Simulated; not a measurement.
# Ta2Te6Ni2, PBE: a self-consistent calculation at fixed positions

Program: an electronic-structure code (development build), plane waves with its own PAW datasets. The cell is a known structure type with other elements put in, then strained and with its atoms displaced. It was generated, and needn't be a real material.

## Input

Lengths are in Å, energies in eV and positions fractional. Keys for the starting density, mixing and convergence are left out.

```yaml
crystal:
  lattice:
    - [7.647771, 0.161404, 0.040446]
    - [0.078992, 3.67811, 0.047271]
    - [-3.325829, 0.051483, 9.644343]
  atoms:
    - { symbol: Ta, position: [0.280739, 0.441803, 0.28838] }
    - { symbol: Ta, position: [0.635589, 0.882229, 0.662333] }
    - { symbol: Te, position: [0.962901, 0.324757, 0.197471] }
    - { symbol: Te, position: [0.047948, 0.865899, 0.797232] }
    - { symbol: Te, position: [0.461237, 0.848649, 0.172996] }
    - { symbol: Te, position: [0.548508, 0.354241, 0.83203] }
    - { symbol: Te, position: [0.676428, 0.409704, 0.465726] }
    - { symbol: Te, position: [0.27598, 0.927581, 0.507331] }
    - { symbol: Ni, position: [0.130471, 0.828453, 0.081101] }
    - { symbol: Ni, position: [0.893754, 0.351278, 0.916315] }
kpoints:
  mp_grid: { grid: [3, 5, 2], shift: [0.0, 0.0, 0.0] }
magnetization:
  spin_polarized: false
scf:
  occupations: { method: fermi_dirac }
  lower_state_search: "off"
hamiltonian:
  pseudopotentials: { kind: paw }
  xc: pbe
basis:
  ecutwfc: 420
```

## Result

- Free energy: -73424.5128 eV per cell, -7342.4513 eV per atom (its zero depends on the PAW datasets)
- Energy extrapolated to zero smearing: -73424.3948 eV per cell
- Valence electrons: 158
- k-points at the start of the run: 16
- Spin: not polarised

Electrons near each atom are the smooth valence density's integral over a sphere (radii in Å: Ta 1.40, Te 1.40, Ni 1.38). The spheres may overlap, only waves up to 11 Å⁻¹ are summed, and the values aren't ionic charges.

| Atom | Electrons |
|---|---|
| Ta 1 | 11.46 |
| Ta 2 | 11.10 |
| Te 3 | 14.31 |
| Te 4 | 14.04 |
| Te 5 | 14.24 |
| Te 6 | 14.21 |
| Te 7 | 14.16 |
| Te 8 | 14.21 |
| Ni 9 | 17.77 |
| Ni 10 | 17.50 |

Long-wave Fourier components of the smooth valence density, as its integral over the cell times exp(-iG·r), in electrons:

| h k l | d, Å | Re | Im |
|---|---|---|---|
| 0 0 1 | 9.659 | 15.1 | -3.77 |
| 1 0 0 | 7.237 | 6.67 | -5.96 |
| 1 0 -1 | 6.965 | 55.3 | -0.03 |
| 1 0 1 | 5.063 | 4.71 | -2.82 |
| 0 0 2 | 4.830 | -6.66 | -0.01 |
| 1 0 -2 | 4.791 | 18.2 | -0.84 |
| 2 0 -1 | 3.815 | 22.4 | -1.09 |
| 0 1 0 | 3.675 | -0.79 | 1.22 |
| 2 0 0 | 3.618 | 14.2 | -12.8 |
| 1 0 2 | 3.527 | -11.8 | 4.34 |
| 2 0 -2 | 3.483 | -18.9 | -0.97 |
| 0 1 1 | 3.464 | -1.18 | 5.66 |
| 0 1 -1 | 3.406 | -5.45 | -7.35 |
| 1 0 -3 | 3.372 | 13.8 | 1.77 |

This state isn't known to be the ground state.
